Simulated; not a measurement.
# H8Cr4Ti5Al5, PBE +U: a self-consistent calculation at fixed positions

Program: an electronic-structure code (development build), plane waves with its own PAW datasets. The cell is a stack of two films. It was generated, and needn't be a real material.

## Input

Lengths are in Å, energies in eV and positions fractional. Keys for the starting density, mixing and convergence are left out.

```yaml
crystal:
  lattice:
    - [2.916383, 0.046845, 0.004695]
    - [-0.046845, -2.787889, 0.061634]
    - [0.04862, -0.638199, 29.347094]
  atoms:
    - { symbol: H, position: [0.021443, 0.07376, 0.019286] }
    - { symbol: H, position: [0.505317, 0.561642, 0.081683] }
    - { symbol: H, position: [0.018374, 0.124309, 0.150148] }
    - { symbol: H, position: [0.513783, 0.613913, 0.2098] }
    - { symbol: H, position: [0.510296, 0.568138, 0.016634] }
    - { symbol: H, position: [0.022039, 0.075423, 0.079454] }
    - { symbol: H, position: [0.571451, 0.583443, 0.14118] }
    - { symbol: H, position: [0.056101, 0.085871, 0.209559] }
    - { symbol: Cr, position: [0.551401, 0.124722, 0.048513] }
    - { symbol: Cr, position: [0.022554, 0.61956, 0.111463] }
    - { symbol: Cr, position: [0.537992, 0.066604, 0.177562] }
    - { symbol: Cr, position: [0.04687, 0.578796, 0.24112] }
    - { symbol: Ti, position: [0.290832, 0.947654, 0.370615] }
    - { symbol: Ti, position: [0.316537, 0.978259, 0.520818] }
    - { symbol: Ti, position: [0.311752, 0.016637, 0.662782] }
    - { symbol: Ti, position: [0.306981, 0.972774, 0.811988] }
    - { symbol: Ti, position: [0.318413, 0.003815, 0.958847] }
    - { symbol: Al, position: [0.809908, 0.457906, 0.301177] }
    - { symbol: Al, position: [0.820228, 0.464745, 0.446998] }
    - { symbol: Al, position: [0.812285, 0.460963, 0.590997] }
    - { symbol: Al, position: [0.789167, 0.494951, 0.736724] }
    - { symbol: Al, position: [0.827227, 0.493822, 0.887045] }
kpoints:
  mp_grid: { grid: [6, 6, 1], shift: [0.5, 0.0, 0.0] }
magnetization:
  spin_polarized: false
scf:
  occupations: { method: fermi_dirac }
  lower_state_search: "off"
hamiltonian:
  pseudopotentials: { kind: paw }
  xc: pbe
  hubbard:
    projectors: all-electron-ortho-atomic
    sites:
      - { species: Cr, l: d, u: 2.54, j: 0.99 }
      - { species: Ti, l: d, u: 2.57, j: 1.0 }
basis:
  ecutwfc: 420
```

## Result

- Free energy: -28806.5770 eV per cell, -1309.3899 eV per atom (its zero depends on the PAW datasets)
- Energy extrapolated to zero smearing: -28806.3287 eV per cell
- Valence electrons: 139
- k-points at the start of the run: 18
- Spin: not polarised

Electrons near each atom are the smooth valence density's integral over a sphere (radii in Å: H 0.66, Cr 1.40, Ti 1.40, Al 1.40). The spheres may overlap, only waves up to 11 Å⁻¹ are summed, and the values aren't ionic charges.

| Atom | Electrons |
|---|---|
| H 1 | 0.74 |
| H 2 | 0.84 |
| H 3 | 0.82 |
| H 4 | 0.85 |
| H 5 | 0.76 |
| H 6 | 0.86 |
| H 7 | 0.83 |
| H 8 | 0.84 |
| Cr 9 | 14.45 |
| Cr 10 | 14.43 |
| Cr 11 | 14.44 |
| Cr 12 | 14.22 |
| Ti 13 | 10.85 |
| Ti 14 | 10.86 |
| Ti 15 | 10.84 |
| Ti 16 | 10.79 |
| Ti 17 | 10.87 |
| Al 18 | 3.02 |
| Al 19 | 2.13 |
| Al 20 | 2.24 |
| Al 21 | 2.14 |
| Al 22 | 2.18 |

Eigenvalues of the Hubbard occupation matrices (for one spin):

- Cr 9 3d: 0.40 0.44 0.46 0.70 0.73
- Cr 10 3d: 0.43 0.46 0.48 0.64 0.71
- Cr 11 3d: 0.42 0.50 0.51 0.59 0.69
- Cr 12 3d: 0.47 0.49 0.52 0.55 0.74
- Ti 13 3d: 0.19 0.21 0.28 0.32 0.46
- Ti 14 3d: 0.19 0.26 0.27 0.29 0.45
- Ti 15 3d: 0.19 0.26 0.28 0.29 0.45
- Ti 16 3d: 0.20 0.25 0.26 0.29 0.45
- Ti 17 3d: 0.18 0.19 0.21 0.39 0.47

Long-wave Fourier components of the smooth valence density, as its integral over the cell times exp(-iG·r), in electrons:

| h k l | d, Å | Re | Im |
|---|---|---|---|
| 0 0 1 | 29.326 | 21.9 | -24.4 |
| 0 0 2 | 14.663 | -1.84 | -23.3 |
| 0 0 3 | 9.775 | -7.60 | -5.21 |
| 0 0 4 | 7.331 | -0.41 | -0.67 |
| 0 0 5 | 5.865 | 7.20 | -1.98 |
| 0 0 6 | 4.888 | 12.6 | -8.61 |
| 0 0 7 | 4.189 | -28.8 | 30.8 |
| 0 0 8 | 3.666 | -2.47 | -6.01 |
| 0 0 9 | 3.258 | -8.60 | -6.17 |
| 0 0 10 | 2.933 | -13.3 | 0.37 |
| 1 0 0 | 2.915 | -11.6 | -29.6 |
| 1 0 1 | 2.902 | 4.70 | -0.63 |
| 1 0 -1 | 2.900 | -11.5 | 16.1 |
| 1 0 2 | 2.862 | -2.63 | 0.05 |

This state isn't known to be the ground state.
